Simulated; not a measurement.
# Er2BaRuO5, a composed functional: a self-consistent calculation at fixed positions

Program: an electronic-structure code (development build), plane waves with its own PAW datasets. The cell is a known structure type with other elements put in, at an estimated volume. It was generated, and needn't be a real material.

## Input

Lengths are in Å, energies in eV and positions fractional. Keys for the starting density, mixing and convergence are left out.

```yaml
crystal:
  lattice:
    - [0.0, 5.814481, 0.0]
    - [3.797605, 0.0, 0.0]
    - [1.898803, 2.907241, -5.717691]
  atoms:
    - { symbol: Er, position: [0.2031, 0.2031, 0.5938] }
    - { symbol: Er, position: [0.7969, 0.7969, 0.4062] }
    - { symbol: Ba, position: [0.5, 0.0, 0.0] }
    - { symbol: Ru, position: [0.0, 0.5, 0.0] }
    - { symbol: O, position: [0.3897, 0.6507, 0.6986] }
    - { symbol: O, position: [0.9117, 0.6507, 0.6986] }
    - { symbol: O, position: [0.6103, 0.3493, 0.3014] }
    - { symbol: O, position: [0.0883, 0.3493, 0.3014] }
    - { symbol: O, position: [0.0, 0.0, 0.0] }
kpoints:
  mp_grid: { grid: [4, 5, 3], shift: [0.5, 0.0, 0.5] }
magnetization:
  spin_polarized: false
scf:
  occupations: { method: fermi_dirac }
  lower_state_search: "off"
hamiltonian:
  pseudopotentials: { kind: paw }
  xc:
    exchange: { pbe: { weight: 1.0, kappa: 1.076, mu: 0.2635 } }
    correlation: lyp
basis:
  ecutwfc: 420
```

## Result

- Free energy: -39057.8855 eV per cell, -4339.7651 eV per atom (its zero depends on the PAW datasets)
- Energy extrapolated to zero smearing: -39057.2971 eV per cell
- Valence electrons: 100
- k-points at the start of the run: 30
- Spin: not polarised

Electrons near each atom are the smooth valence density's integral over a sphere (radii in Å: Er 1.40, Ba 1.40, Ru 1.40, O 0.95). The spheres may overlap, only waves up to 11 Å⁻¹ are summed, and the values aren't ionic charges.

| Atom | Electrons |
|---|---|
| Er 1 | 20.17 |
| Er 2 | 20.17 |
| Ba 3 | 7.39 |
| Ru 4 | 15.58 |
| O 5 | 5.69 |
| O 6 | 5.69 |
| O 7 | 5.69 |
| O 8 | 5.69 |
| O 9 | 5.90 |

Long-wave Fourier components of the smooth valence density, as its integral over the cell times exp(-iG·r), in electrons:

| h k l | d, Å | Re | Im |
|---|---|---|---|
| 0 0 1 | 5.718 | -12.7 | 0.00 |
| 1 0 1 | 5.183 | 23.8 | 0.00 |
| 1 0 0 | 5.183 | 23.8 | 0.00 |
| 0 1 1 | 3.604 | -3.91 | 0.00 |
| 0 1 0 | 3.604 | -3.91 | 0.00 |
| 1 0 2 | 3.188 | -13.8 | 0.00 |
| 1 0 -1 | 3.188 | -13.8 | 0.00 |
| 1 1 1 | 3.179 | 19.8 | 0.00 |
| 1 -1 0 | 3.179 | 19.8 | 0.00 |
| 2 0 1 | 2.907 | 27.7 | 0.00 |
| 0 0 2 | 2.859 | 13.4 | 0.00 |
| 1 1 0 | 2.779 | -30.3 | 0.00 |
| 1 1 2 | 2.779 | -30.3 | 0.00 |
| 1 -1 1 | 2.779 | -30.3 | 0.00 |

This state isn't known to be the ground state.
